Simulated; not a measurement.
# Ga4Cl4Te4, a composed functional: a self-consistent calculation at fixed positions

Program: an electronic-structure code (development build), plane waves with its own PAW datasets. The cell is a known structure type with other elements put in, at an estimated volume, with no exact symmetry. It was generated, and needn't be a real material.

## Input

Lengths are in Å, energies in eV and positions fractional. Keys for the starting density, mixing and convergence are left out.

```yaml
crystal:
  lattice:
    - [5.92516133, 0.17465502, -0.04751639]
    - [0.43174347, 14.04228289, -0.17312066]
    - [-0.03314407, -0.0488511, 4.06761573]
  atoms:
    - { symbol: Ga, position: [0.019764, 0.315539, 0.022463] }
    - { symbol: Ga, position: [0.987396, 0.685198, 0.988128] }
    - { symbol: Ga, position: [0.520491, 0.186284, 0.502301] }
    - { symbol: Ga, position: [0.485899, 0.815147, 0.495458] }
    - { symbol: Cl, position: [0.266331, 0.428893, 0.989282] }
    - { symbol: Cl, position: [0.726099, 0.571709, 0.005329] }
    - { symbol: Cl, position: [0.765831, 0.072099, 0.506929] }
    - { symbol: Cl, position: [0.236982, 0.931162, 0.498577] }
    - { symbol: Te, position: [0.240234, 0.15637, 0.992048] }
    - { symbol: Te, position: [0.757729, 0.843734, 0.00674] }
    - { symbol: Te, position: [0.745988, 0.345197, 0.494949] }
    - { symbol: Te, position: [0.249491, 0.654328, 0.501578] }
kpoints:
  mp_grid: { grid: [3, 2, 5], shift: [0.0, 0.0, 0.0] }
magnetization:
  spin_polarized: false
scf:
  occupations: { method: methfessel_paxton, width: 0.0207 }
  lower_state_search: "off"
hamiltonian:
  pseudopotentials: { kind: paw }
  xc: { exchange: b88, correlation: pbe }
basis:
  ecutwfc: 420
```

## Result

- Free energy: -47516.6429 eV per cell, -3959.7202 eV per atom (its zero depends on the PAW datasets)
- Energy extrapolated to zero smearing: -47516.6429 eV per cell
- Valence electrons: 144
- k-points at the start of the run: 16
- Spin: not polarised

Electrons near each atom are the smooth valence density's integral over a sphere (radii in Å: Ga 1.40, Cl 1.28, Te 1.40). The spheres may overlap, only waves up to 11 Å⁻¹ are summed, and the values aren't ionic charges.

| Atom | Electrons |
|---|---|
| Ga 1 | 12.19 |
| Ga 2 | 12.17 |
| Ga 3 | 12.21 |
| Ga 4 | 12.17 |
| Cl 5 | 6.21 |
| Cl 6 | 6.19 |
| Cl 7 | 6.29 |
| Cl 8 | 6.27 |
| Te 9 | 14.18 |
| Te 10 | 14.20 |
| Te 11 | 14.18 |
| Te 12 | 14.18 |

Long-wave Fourier components of the smooth valence density, as its integral over the cell times exp(-iG·r), in electrons:

| h k l | d, Å | Re | Im |
|---|---|---|---|
| 0 1 0 | 14.021 | -0.39 | -0.17 |
| 0 2 0 | 7.010 | -38.2 | 0.00 |
| 1 0 0 | 5.917 | 0.79 | -0.08 |
| 1 1 0 | 5.572 | -14.7 | 0.44 |
| 1 -1 0 | 5.338 | -14.4 | 0.32 |
| 0 3 0 | 4.673 | 0.10 | 0.21 |
| 1 2 0 | 4.661 | -27.0 | -0.75 |
| 1 -2 0 | 4.394 | 25.3 | 0.23 |
| 0 0 1 | 4.066 | -0.14 | -0.67 |
| 0 1 -1 | 3.930 | -6.64 | -0.16 |
| 0 1 1 | 3.881 | -8.19 | 0.65 |
| 1 3 0 | 3.779 | 37.1 | -1.61 |
| 1 -3 0 | 3.565 | 35.0 | -0.34 |
| 0 2 -1 | 3.554 | -3.31 | -0.75 |

This state isn't known to be the ground state.
